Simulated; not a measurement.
# S8Sc4Mn2, a composed functional: a self-consistent calculation at fixed positions

Program: an electronic-structure code (development build), plane waves with its own PAW datasets. The cell is strained, with displaced atoms. It was generated, and needn't be a real material.

## Input

Lengths are in Å, energies in eV and positions fractional. Keys for the starting density, mixing and convergence are left out.

```yaml
crystal:
  lattice:
    - [0.12779, 5.266657, 5.232757]
    - [5.350712, 0.101021, 5.259526]
    - [5.325776, 5.268491, 0.125956]
  atoms:
    - { symbol: S, position: [0.253374, 0.259088, 0.248558] }
    - { symbol: S, position: [0.227199, 0.734798, 0.823056] }
    - { symbol: S, position: [0.250219, 0.232026, 0.749341] }
    - { symbol: S, position: [0.710845, 0.310763, 0.751681] }
    - { symbol: S, position: [0.727654, 0.26499, 0.238545] }
    - { symbol: S, position: [0.724006, 0.773243, 0.73034] }
    - { symbol: S, position: [0.217517, 0.796024, 0.247685] }
    - { symbol: S, position: [0.759732, 0.710091, 0.281269] }
    - { symbol: Sc, position: [0.464274, 0.529181, 0.502851] }
    - { symbol: Sc, position: [0.995378, 0.506617, 0.515137] }
    - { symbol: Sc, position: [0.434298, 0.531278, 0.075255] }
    - { symbol: Sc, position: [0.528856, 0.995685, 0.517114] }
    - { symbol: Mn, position: [0.170352, 0.102682, 0.099985] }
    - { symbol: Mn, position: [0.880177, 0.86235, 0.941604] }
kpoints:
  mp_grid: { grid: [3, 3, 3], shift: [0.0, 0.5, 0.5] }
magnetization:
  spin_polarized: false
scf:
  occupations: { method: fermi_dirac }
  lower_state_search: "off"
hamiltonian:
  pseudopotentials: { kind: paw }
  xc: { exchange: r2scan, correlation: pbe }
basis:
  ecutwfc: 500
```

## Result

- Free energy: -23631.6071 eV per cell, -1687.9719 eV per atom (its zero depends on the PAW datasets)
- Energy extrapolated to zero smearing: -23631.4877 eV per cell
- Valence electrons: 122
- k-points at the start of the run: 14
- Spin: not polarised

Electrons near each atom are the smooth valence density's integral over a sphere (radii in Å: S 1.32, Sc 1.40, Mn 1.40). The spheres may overlap, only waves up to 11 Å⁻¹ are summed, and the values aren't ionic charges.

| Atom | Electrons |
|---|---|
| S 1 | 5.43 |
| S 2 | 5.61 |
| S 3 | 5.64 |
| S 4 | 5.36 |
| S 5 | 5.45 |
| S 6 | 5.58 |
| S 7 | 6.04 |
| S 8 | 5.71 |
| Sc 9 | 9.43 |
| Sc 10 | 9.61 |
| Sc 11 | 9.83 |
| Sc 12 | 9.83 |
| Mn 13 | 15.06 |
| Mn 14 | 14.63 |

Long-wave Fourier components of the smooth valence density, as its integral over the cell times exp(-iG·r), in electrons:

| h k l | d, Å | Re | Im |
|---|---|---|---|
| 1 1 1 | 6.169 | 6.79 | -3.27 |
| 0 1 0 | 6.012 | -0.25 | 6.00 |
| 0 0 1 | 5.973 | 5.26 | -5.66 |
| 1 0 0 | 5.973 | -1.77 | -6.41 |
| 0 1 1 | 5.272 | 9.33 | 2.94 |
| 1 0 1 | 5.216 | 3.31 | -5.90 |
| 1 1 0 | 5.181 | -2.62 | 2.97 |
| 1 2 1 | 3.750 | -22.5 | -2.00 |
| 1 1 2 | 3.744 | -20.0 | 8.38 |
| 2 1 1 | 3.710 | -21.4 | 11.4 |
| 1 -1 0 | 3.673 | 20.9 | -3.14 |
| 1 0 -1 | 3.643 | 23.8 | -7.21 |
| 0 1 -1 | 3.642 | 21.5 | 2.09 |
| 1 2 2 | 3.220 | -32.3 | 11.5 |

This state isn't known to be the ground state.
